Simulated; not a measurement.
# Ti2V4O8, PBE +U: a self-consistent calculation at fixed positions

Program: an electronic-structure code (development build), plane waves with its own PAW datasets. The cell is a known structure type with other elements put in, at an estimated volume. It was generated, and needn't be a real material.

## Input

Lengths are in Å, energies in eV and positions fractional. Keys for the starting density, mixing and convergence are left out.

```yaml
crystal:
  lattice:
    - [0.0, 4.13600682, 4.13600682]
    - [4.13600682, 0.0, 4.13600682]
    - [4.13600682, 4.13600682, 0.0]
  atoms:
    - { symbol: Ti, position: [0.125, 0.125, 0.125], spin: 1.0 }
    - { symbol: Ti, position: [0.875, 0.875, 0.875], spin: 1.0 }
    - { symbol: V, position: [0.5, 0.5, 0.5], spin: 2.0 }
    - { symbol: V, position: [0.0, 0.5, 0.5], spin: 2.0 }
    - { symbol: V, position: [0.5, 0.5, 0.0], spin: 2.0 }
    - { symbol: V, position: [0.5, 0.0, 0.5], spin: 2.0 }
    - { symbol: O, position: [0.2614, 0.2614, 0.2614] }
    - { symbol: O, position: [0.2842, 0.7386, 0.7386] }
    - { symbol: O, position: [0.2614, 0.2614, 0.7158] }
    - { symbol: O, position: [0.7386, 0.2842, 0.7386] }
    - { symbol: O, position: [0.7158, 0.2614, 0.2614] }
    - { symbol: O, position: [0.7386, 0.7386, 0.7386] }
    - { symbol: O, position: [0.2614, 0.7158, 0.2614] }
    - { symbol: O, position: [0.7386, 0.7386, 0.2842] }
kpoints:
  mp_grid: { grid: [4, 4, 4], shift: [0.0, 0.0, 0.0] }
magnetization:
  spin_polarized: true
scf:
  occupations: { method: fermi_dirac }
hamiltonian:
  pseudopotentials: { kind: paw }
  xc: pbe
  hubbard:
    projectors: all-electron-ortho-atomic
    sites:
      - { species: Ti, l: d, u_eff: 3.28 }
      - { species: V, l: d, u_eff: 2.02 }
basis:
  ecutwfc: 420
```

## Result

- Free energy: -21189.2741 eV per cell, -1513.5196 eV per atom (its zero depends on the PAW datasets)
- Energy extrapolated to zero smearing: -21189.2298 eV per cell
- Valence electrons: 124
- k-points at the start of the run: 36 (the crystal's symmetry wasn't imposed)
- Spin: collinear
- Total spin moment of the cell: about 1.9 μB

Electrons near each atom are the smooth valence density's integral over a sphere (radii in Å: Ti 1.40, V 1.40, O 0.95). The spheres may overlap, only waves up to 11 Å⁻¹ are summed, and the values aren't ionic charges. The spin moments are the program's own, from other spheres that don't overlap.

| Atom | Electrons | Spin moment, μB |
|---|---|---|
| Ti 1 | 11.54 | 0.68 |
| Ti 2 | 11.54 | 0.68 |
| V 3 | 13.25 | 1.68 |
| V 4 | 13.25 | -1.68 |
| V 5 | 13.25 | 1.68 |
| V 6 | 13.25 | -1.68 |
| O 7 | 5.87 | 0.00 |
| O 8 | 5.87 | -0.01 |
| O 9 | 5.87 | 0.00 |
| O 10 | 5.87 | -0.01 |
| O 11 | 5.87 | -0.01 |
| O 12 | 5.87 | 0.00 |
| O 13 | 5.87 | -0.01 |
| O 14 | 5.87 | 0.00 |

Long-wave Fourier components of the smooth valence density, as its integral over the cell times exp(-iG·r), in electrons:

| h k l | d, Å | Re | Im |
|---|---|---|---|
| 0 0 1 | 4.776 | -12.5 | 0.00 |
| 0 1 0 | 4.776 | -12.5 | 0.00 |
| 1 0 0 | 4.776 | -12.5 | 0.00 |
| 1 1 1 | 4.776 | 12.5 | 0.00 |
| 0 1 -1 | 2.925 | 14.8 | 0.00 |
| 1 0 -1 | 2.925 | 15.0 | 0.00 |
| 1 1 2 | 2.925 | -15.0 | 0.00 |
| 1 2 1 | 2.925 | -15.0 | 0.00 |
| 1 -1 0 | 2.925 | 14.9 | 0.00 |
| 2 1 1 | 2.925 | -14.8 | 0.00 |
| 0 1 2 | 2.494 | -22.4 | 0.00 |
| 0 2 1 | 2.494 | -22.5 | 0.00 |
| 1 0 2 | 2.494 | -22.2 | 0.00 |
| 1 1 -1 | 2.494 | 22.1 | 0.00 |

This state isn't known to be the ground state.
